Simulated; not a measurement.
# HfNi2Sn, a composed functional: a self-consistent calculation at fixed positions

Program: an electronic-structure code (development build), plane waves with its own PAW datasets. The cell is a known structure type with other elements put in, at an estimated volume. It was generated, and needn't be a real material.

## Input

Lengths are in Å, energies in eV and positions fractional. Keys for the starting density, mixing and convergence are left out.

```yaml
crystal:
  lattice:
    - [0.0, 3.070291, 3.070291]
    - [3.070291, 0.0, 3.070291]
    - [3.070291, 3.070291, 0.0]
  atoms:
    - { symbol: Hf, position: [0.0, 0.0, 0.0] }
    - { symbol: Ni, position: [0.25, 0.25, 0.25] }
    - { symbol: Ni, position: [0.75, 0.75, 0.75] }
    - { symbol: Sn, position: [0.5, 0.5, 0.5] }
kpoints:
  mp_grid: { grid: [3, 3, 3], shift: [0, 0, 0] }
magnetization:
  spin_polarized: false
scf:
  occupations: { method: fermi_dirac }
hamiltonian:
  pseudopotentials: { kind: paw }
  xc:
    exchange: pbe
    correlation: pbe
    exx: { coeff: 0.106, omega: 0.237 }
basis:
  ecutwfc: 420
```

## Result

The hybrid ran on the mesh above. Its free energy and density were then corrected to a 5×5×5 mesh, by adding the change that a PBE run showed between the two meshes.

- Free energy: -33427.0133 eV per cell, -8356.7533 eV per atom (its zero depends on the PAW datasets)
- Valence electrons: 76
- k-points at the start of the run: 4
- Spin: not polarised

Electrons near each atom are the smooth valence density's integral over a sphere (radii in Å: Hf 1.40, Ni 1.38, Sn 1.40). The spheres may overlap, only waves up to 11 Å⁻¹ are summed, and the values aren't ionic charges.

| Atom | Electrons |
|---|---|
| Hf 1 | 24.23 |
| Ni 2 | 17.93 |
| Ni 3 | 17.93 |
| Sn 4 | 12.65 |

Long-wave Fourier components of the smooth valence density, as its integral over the cell times exp(-iG·r), in electrons:

| h k l | d, Å | Re | Im |
|---|---|---|---|
| 0 0 1 | 3.545 | 9.89 | 0.00 |
| 0 1 0 | 3.545 | 9.89 | 0.00 |
| 1 0 0 | 3.545 | 9.89 | 0.00 |
| 1 1 1 | 3.545 | 9.89 | 0.00 |
| 0 1 1 | 3.070 | -1.72 | 0.00 |
| 1 0 1 | 3.070 | -1.72 | 0.00 |
| 1 1 0 | 3.070 | -1.72 | 0.00 |
| 0 1 -1 | 2.171 | 41.4 | 0.00 |
| 1 0 -1 | 2.171 | 41.4 | 0.00 |
| 1 1 2 | 2.171 | 41.4 | 0.00 |
| 1 2 1 | 2.171 | 41.4 | 0.00 |
| 1 -1 0 | 2.171 | 41.4 | 0.00 |
| 2 1 1 | 2.171 | 41.4 | 0.00 |
| 0 1 2 | 1.851 | 6.32 | 0.00 |

This state isn't known to be the ground state.
